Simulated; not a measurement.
# Pt4Si4Gd2, PBE: a self-consistent calculation at fixed positions

Program: an electronic-structure code (development build), plane waves with its own PAW datasets. The cell is strained, with displaced atoms. It was generated, and needn't be a real material.

## Input

Lengths are in Å, energies in eV and positions fractional. Keys for the starting density, mixing and convergence are left out.

```yaml
crystal:
  lattice:
    - [4.174411, -0.060594, 0.049422]
    - [-0.060594, 4.201455, -0.027934]
    - [0.115939, -0.065532, 9.979216]
  atoms:
    - { symbol: Pt, position: [0.027819, 0.006454, 0.998954] }
    - { symbol: Pt, position: [0.590197, 0.378151, 0.012407] }
    - { symbol: Si, position: [0.986238, 0.986567, 0.516721] }
    - { symbol: Si, position: [0.443395, 0.516064, 0.48216] }
    - { symbol: Pt, position: [0.010219, 0.52442, 0.386344] }
    - { symbol: Pt, position: [0.536987, 0.97521, 0.607456] }
    - { symbol: Si, position: [0.041906, 0.552447, 0.162747] }
    - { symbol: Si, position: [0.491687, 0.012035, 0.871467] }
    - { symbol: Gd, position: [0.077034, 0.438481, 0.753604] }
    - { symbol: Gd, position: [0.535251, 0.016825, 0.242933] }
kpoints:
  mp_grid: { grid: [4, 4, 2], shift: [0.0, 0.0, 0.0] }
magnetization:
  spin_polarized: false
scf:
  occupations: { method: fermi_dirac }
  lower_state_search: "off"
hamiltonian:
  pseudopotentials: { kind: paw }
  xc: pbe
basis:
  ecutwfc: 420
```

## Result

- Free energy: -71291.7388 eV per cell, -7129.1739 eV per atom (its zero depends on the PAW datasets)
- Energy extrapolated to zero smearing: -71290.8830 eV per cell
- Valence electrons: 124
- k-points at the start of the run: 20
- Spin: not polarised

Electrons near each atom are the smooth valence density's integral over a sphere (radii in Å: Pt 1.40, Si 1.40, Gd 1.40). The spheres may overlap, only waves up to 11 Å⁻¹ are summed, and the values aren't ionic charges.

| Atom | Electrons |
|---|---|
| Pt 1 | 17.30 |
| Pt 2 | 17.41 |
| Si 3 | 4.32 |
| Si 4 | 4.30 |
| Pt 5 | 17.64 |
| Pt 6 | 17.49 |
| Si 7 | 3.75 |
| Si 8 | 4.16 |
| Gd 9 | 15.87 |
| Gd 10 | 15.92 |

Long-wave Fourier components of the smooth valence density, as its integral over the cell times exp(-iG·r), in electrons:

| h k l | d, Å | Re | Im |
|---|---|---|---|
| 0 0 1 | 9.976 | 6.28 | -2.22 |
| 0 0 2 | 4.988 | 9.79 | -2.22 |
| 0 1 0 | 4.200 | 4.90 | -11.4 |
| 1 0 0 | 4.172 | 1.11 | 2.79 |
| 0 1 -1 | 3.889 | 0.61 | -9.56 |
| 1 0 1 | 3.881 | 7.59 | 8.55 |
| 0 1 1 | 3.853 | 7.46 | -16.6 |
| 1 0 -1 | 3.818 | -5.10 | -2.27 |
| 0 0 3 | 3.325 | 27.6 | -0.99 |
| 1 0 2 | 3.237 | 6.22 | 29.8 |
| 0 1 -2 | 3.233 | 4.68 | 18.4 |
| 0 1 2 | 3.193 | 3.28 | -22.8 |
| 1 0 -2 | 3.164 | -3.26 | -15.2 |
| 1 -1 0 | 3.003 | -24.8 | 0.67 |

This state isn't known to be the ground state.
